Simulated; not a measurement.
# CdNi3N, HSE06: a self-consistent calculation at fixed positions

Program: an electronic-structure code (development build), plane waves with its own PAW datasets. The cell is a known structure type with other elements put in, then strained and with its atoms displaced. It was generated, and needn't be a real material.

## Input

Lengths are in Å, energies in eV and positions fractional. Keys for the starting density, mixing and convergence are left out.

```yaml
crystal:
  lattice:
    - [3.959119, -0.061616, -0.049113]
    - [-0.061616, 3.841323, 0.075826]
    - [-0.049113, 0.075826, 3.849163]
  atoms:
    - { symbol: Cd, position: [0.962326, 0.01723, 0.012196] }
    - { symbol: Ni, position: [0.023911, 0.493494, 0.472934], spin: 2.0 }
    - { symbol: Ni, position: [0.476017, 0.039064, 0.43591], spin: 2.0 }
    - { symbol: Ni, position: [0.502997, 0.470397, 0.994978], spin: 2.0 }
    - { symbol: "N", position: [0.560683, 0.479801, 0.433493] }
kpoints:
  mp_grid: { grid: [5, 5, 5], shift: [0, 0, 0] }
magnetization:
  spin_polarized: true
scf:
  occupations: { method: fermi_dirac }
hamiltonian:
  pseudopotentials: { kind: paw }
  xc: hse06
basis:
  ecutwfc: 420
```

## Result

- Free energy: -26154.2891 eV per cell, -5230.8578 eV per atom (its zero depends on the PAW datasets)
- Energy extrapolated to zero smearing: -26154.2714 eV per cell
- Valence electrons: 79
- k-points at the start of the run: 63
- Spin: collinear
- Total spin moment of the cell: about 1.0 μB

Electrons near each atom are the smooth valence density's integral over a sphere (radii in Å: Cd 1.40, Ni 1.38, N 1.02). The spheres may overlap, only waves up to 11 Å⁻¹ are summed, and the values aren't ionic charges. The spin moments are the program's own, from other spheres that don't overlap.

| Atom | Electrons | Spin moment, μB |
|---|---|---|
| Cd 1 | 18.98 | -0.02 |
| Ni 2 | 18.07 | 0.54 |
| Ni 3 | 18.39 | 0.24 |
| Ni 4 | 18.39 | 0.25 |
| N 5 | 5.27 | -0.07 |

Long-wave Fourier components of the smooth valence density, as its integral over the cell times exp(-iG·r), in electrons:

| h k l | d, Å | Re | Im |
|---|---|---|---|
| 1 0 0 | 3.957 | -3.63 | 0.88 |
| 0 0 1 | 3.846 | -1.74 | -10.8 |
| 0 1 0 | 3.838 | -3.69 | -9.27 |
| 1 -1 0 | 2.798 | 2.56 | -2.54 |
| 1 0 -1 | 2.792 | 1.40 | 3.16 |
| 0 1 1 | 2.771 | 2.16 | -2.85 |
| 1 0 1 | 2.725 | 0.46 | 8.51 |
| 1 1 0 | 2.713 | 2.28 | 5.61 |
| 0 1 -1 | 2.665 | 4.99 | 2.87 |
| 1 -1 -1 | 2.313 | 42.5 | -0.43 |
| 1 1 1 | 2.228 | 41.6 | 6.58 |
| 1 -1 1 | 2.215 | 38.1 | 8.93 |
| 1 1 -1 | 2.206 | 40.3 | -3.39 |
| 2 0 0 | 1.978 | 39.9 | 2.35 |

This state isn't known to be the ground state.
